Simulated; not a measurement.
# B4YClBi2, a composed functional: a self-consistent calculation at fixed positions

Program: an electronic-structure code (development build), plane waves with its own PAW datasets. The cell is a known structure type with other elements put in, then strained and with its atoms displaced. It was generated, and needn't be a real material.

## Input

Lengths are in Å, energies in eV and positions fractional. Keys for the starting density, mixing and convergence are left out.

```yaml
crystal:
  lattice:
    - [3.830119, -0.003424, 0.003626]
    - [-0.003424, 3.838717, 0.008574]
    - [0.00837, 0.01979, 8.917595]
  atoms:
    - { symbol: B, position: [0.453716, 0.053454, 0.85305] }
    - { symbol: B, position: [0.080505, 0.503119, 0.851826] }
    - { symbol: B, position: [0.511671, 0.01221, 0.141581] }
    - { symbol: B, position: [0.923534, 0.48351, 0.158779] }
    - { symbol: "Y", position: [0.982169, 0.999179, 0.002047] }
    - { symbol: Cl, position: [0.974946, 0.984916, 0.463653] }
    - { symbol: Bi, position: [0.480976, 0.48782, 0.710124] }
    - { symbol: Bi, position: [0.508889, 0.548904, 0.266418] }
kpoints:
  mp_grid: { grid: [3, 3, 1], shift: [0, 0, 0] }
magnetization:
  spin_polarized: false
scf:
  occupations: { method: fermi_dirac, width: 0.1003 }
hamiltonian:
  pseudopotentials: { kind: paw }
  xc:
    exchange: pbe
    correlation: pbe
    exx: { coeff: 0.261, omega: 0.324 }
basis:
  ecutwfc: 420
```

## Result

The hybrid ran on the mesh above. Its free energy and density were then corrected to a 5×5×2 mesh, by adding the change that a PBE run showed between the two meshes.

- Free energy: -30342.0586 eV per cell, -3792.7573 eV per atom (its zero depends on the PAW datasets)
- Valence electrons: 60
- k-points at the start of the run: 5
- Spin: not polarised

Electrons near each atom are the smooth valence density's integral over a sphere (radii in Å: B 1.15, Y 1.40, Cl 1.28, Bi 1.40). The spheres may overlap, only waves up to 11 Å⁻¹ are summed, and the values aren't ionic charges.

| Atom | Electrons |
|---|---|
| B 1 | 2.83 |
| B 2 | 2.91 |
| B 3 | 2.93 |
| B 4 | 3.11 |
| Y 5 | 9.65 |
| Cl 6 | 6.22 |
| Bi 7 | 13.17 |
| Bi 8 | 13.36 |

Long-wave Fourier components of the smooth valence density, as its integral over the cell times exp(-iG·r), in electrons:

| h k l | d, Å | Re | Im |
|---|---|---|---|
| 0 0 1 | 8.918 | 5.28 | -2.01 |
| 0 0 2 | 4.459 | -10.1 | -0.82 |
| 0 1 0 | 3.839 | -7.72 | 1.79 |
| 1 0 0 | 3.830 | -8.35 | 0.48 |
| 0 1 1 | 3.532 | 9.13 | -2.20 |
| 1 0 1 | 3.522 | 8.45 | -0.86 |
| 0 1 -1 | 3.520 | 1.73 | 0.20 |
| 1 0 -1 | 3.517 | 1.51 | 0.81 |
| 0 0 3 | 2.973 | 5.21 | -0.54 |
| 0 1 2 | 2.916 | 21.6 | 2.09 |
| 1 0 2 | 2.908 | 22.9 | 4.96 |
| 0 1 -2 | 2.903 | 22.8 | -4.63 |
| 1 0 -2 | 2.903 | 20.9 | -2.12 |
| 1 -1 0 | 2.714 | 17.2 | 2.15 |

This state isn't known to be the ground state.
